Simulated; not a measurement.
# Li2K2Se2, PBE with spin-orbit coupling: a self-consistent calculation at fixed positions

Program: an electronic-structure code (development build), plane waves with its own PAW datasets. The cell matches entry 7222979 of the Crystallography Open Database, at 0.983 times its volume per atom.

## Input

Lengths are in Å, energies in eV and positions fractional. Keys for the starting density, mixing and convergence are left out.

```yaml
crystal:
  lattice:
    - [4.49093425, 0.0, 0.0]
    - [0.0, 4.49093425, 0.0]
    - [0.0, 0.0, 7.19921516]
  atoms:
    - { symbol: Li, position: [0.75, 0.25, 0.0] }
    - { symbol: Li, position: [0.25, 0.75, 0.0] }
    - { symbol: K, position: [0.25, 0.25, 0.6453] }
    - { symbol: K, position: [0.75, 0.75, 0.3547] }
    - { symbol: Se, position: [0.25, 0.25, 0.1996] }
    - { symbol: Se, position: [0.75, 0.75, 0.8004] }
kpoints:
  mp_grid: { grid: [4, 4, 3], shift: [0.5, 0.5, 0.5] }
magnetization:
  noncollinear: true
  spin_orbit: true
scf:
  occupations: { method: fermi_dirac }
hamiltonian:
  pseudopotentials: { kind: paw_fr }
  xc: pbe
basis:
  ecutwfc: 420
```

## Result

- Free energy: -14430.7756 eV per cell, -2405.1293 eV per atom (its zero depends on the PAW datasets)
- Energy extrapolated to zero smearing: -14430.7756 eV per cell
- Valence electrons: 56
- k-points at the start of the run: 6
- Spin: spinor wavefunctions, with every site's spin moment under 0.01 μB

Electrons near each atom are the smooth valence density's integral over a sphere (radii in Å: Li 1.40, K 1.40, Se 1.40). The spheres may overlap, only waves up to 11 Å⁻¹ are summed, and the values aren't ionic charges.

| Atom | Electrons |
|---|---|
| Li 1 | 2.71 |
| Li 2 | 2.71 |
| K 3 | 7.85 |
| K 4 | 7.85 |
| Se 5 | 15.08 |
| Se 6 | 15.08 |

Long-wave Fourier components of the smooth valence density, as the integral over the cell of the density times exp(-iG·r), in electrons:

| h k l | d, Å | Re | Im |
|---|---|---|---|
| 0 0 1 | 7.199 | 5.05 | 0.00 |
| 0 1 1 | 3.810 | -14.3 | 0.00 |
| 0 1 -1 | 3.810 | 14.3 | 0.00 |
| 1 0 1 | 3.810 | -14.3 | 0.00 |
| 1 0 -1 | 3.810 | 14.3 | 0.00 |
| 0 0 2 | 3.600 | -18.7 | 0.00 |
| 1 1 0 | 3.176 | -29.5 | 0.00 |
| 1 -1 0 | 3.176 | 29.5 | 0.00 |
| 1 1 1 | 2.905 | 3.03 | 0.00 |
| 1 1 -1 | 2.905 | 3.03 | 0.00 |
| 1 -1 1 | 2.905 | -3.03 | 0.00 |
| 1 -1 -1 | 2.905 | -3.03 | 0.00 |
| 0 1 2 | 2.809 | -21.5 | 0.00 |
| 0 1 -2 | 2.809 | 21.5 | 0.00 |

This state isn't known to be the ground state.
